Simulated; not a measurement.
# NiAsO4, PBE +U with spin-orbit coupling: a self-consistent calculation at fixed positions

Program: an electronic-structure code (development build), plane waves with its own PAW datasets. The cell is a known structure type with other elements put in, at an estimated volume. It was generated, and needn't be a real material.

## Input

Lengths are in Å, energies in eV and positions fractional. Keys for the starting density, mixing and convergence are left out.

```yaml
crystal:
  lattice:
    - [-2.429773, 2.429773, 3.292591]
    - [2.429773, -2.429773, 3.292591]
    - [2.429773, 2.429773, -3.292591]
  atoms:
    - { symbol: Ni, position: [0.0, 0.0, 0.0], spin: 2, spin_axis: [0.51056, 0.51056, -0.69186] }
    - { symbol: As, position: [0.25, 0.75, 0.5] }
    - { symbol: O, position: [0.389, 0.35, 0.503] }
    - { symbol: O, position: [0.65, 0.153, 0.039] }
    - { symbol: O, position: [0.847, 0.886, 0.497] }
    - { symbol: O, position: [0.114, 0.611, 0.961] }
kpoints:
  mp_grid: { grid: [5, 5, 5], shift: [0.5, 0.5, 0.5] }
magnetization:
  noncollinear: true
  spin_orbit: true
scf:
  occupations: { method: fermi_dirac }
hamiltonian:
  pseudopotentials: { kind: paw_fr }
  xc: pbe
  hubbard:
    sites: [{ species: Ni, l: d, u_eff: 4.74 }]
    projectors: all-electron-ortho-atomic
basis:
  ecutwfc: 420
```

## Result

- Free energy: -12955.2172 eV per cell, -2159.2029 eV per atom (its zero depends on the PAW datasets)
- Energy extrapolated to zero smearing: -12955.2033 eV per cell
- Valence electrons: 57
- k-points at the start of the run: 125
- Spin: spinor wavefunctions
- Total spin moment of the cell: about (0.0, 0.0, -3.0) μB

Electrons near each atom are the smooth valence density's integral over a sphere (radii in Å: Ni 1.38, As 1.40, O 0.95). The spheres may overlap, only waves up to 11 Å⁻¹ are summed, and the values aren't ionic charges. The spin moments are the program's own, under a smooth weight round each atom that overlaps its neighbours', so an atom can show some of a neighbour's spin and they needn't add up to the total.

| Atom | Electrons | Spin moment (x, y, z), μB |
|---|---|---|
| Ni 1 | 18.10 | -0.01, -0.01, -1.85 |
| As 2 | 13.91 | 0.00, 0.00, -0.01 |
| O 3 | 5.46 | 0.00, 0.00, -0.34 |
| O 4 | 5.46 | -0.01, 0.00, -0.34 |
| O 5 | 5.46 | -0.01, -0.01, -0.34 |
| O 6 | 5.46 | 0.00, -0.01, -0.34 |

Eigenvalues of the Hubbard occupation matrices (spin and orbital together):

- Ni 1 3d: 0.35 0.40 0.43 0.98 0.98 0.99 0.99 0.99 0.99 0.99

Long-wave Fourier components of the smooth valence density, as its integral over the cell times exp(-iG·r), in electrons:

| h k l | d, Å | Re | Im |
|---|---|---|---|
| 0 1 0 | 3.910 | 14.6 | 9.54 |
| 0 1 -1 | 3.910 | 14.6 | -9.54 |
| 1 0 0 | 3.910 | 14.6 | -9.54 |
| 1 0 -1 | 3.910 | 14.6 | 9.54 |
| 0 0 1 | 3.436 | 3.37 | 0.00 |
| 1 -1 0 | 3.436 | 3.37 | 0.00 |
| 1 1 -1 | 3.293 | 5.15 | 0.00 |
| 1 -1 1 | 2.430 | 6.00 | 0.00 |
| 1 -1 -1 | 2.430 | 6.00 | 0.00 |
| 0 2 -1 | 2.377 | 20.2 | -14.2 |
| 1 1 0 | 2.377 | 20.2 | 14.2 |
| 1 1 -2 | 2.377 | 20.2 | 14.2 |
| 2 0 -1 | 2.377 | 20.2 | -14.2 |
| 0 1 1 | 2.064 | 8.71 | -8.47 |

This state isn't known to be the ground state.
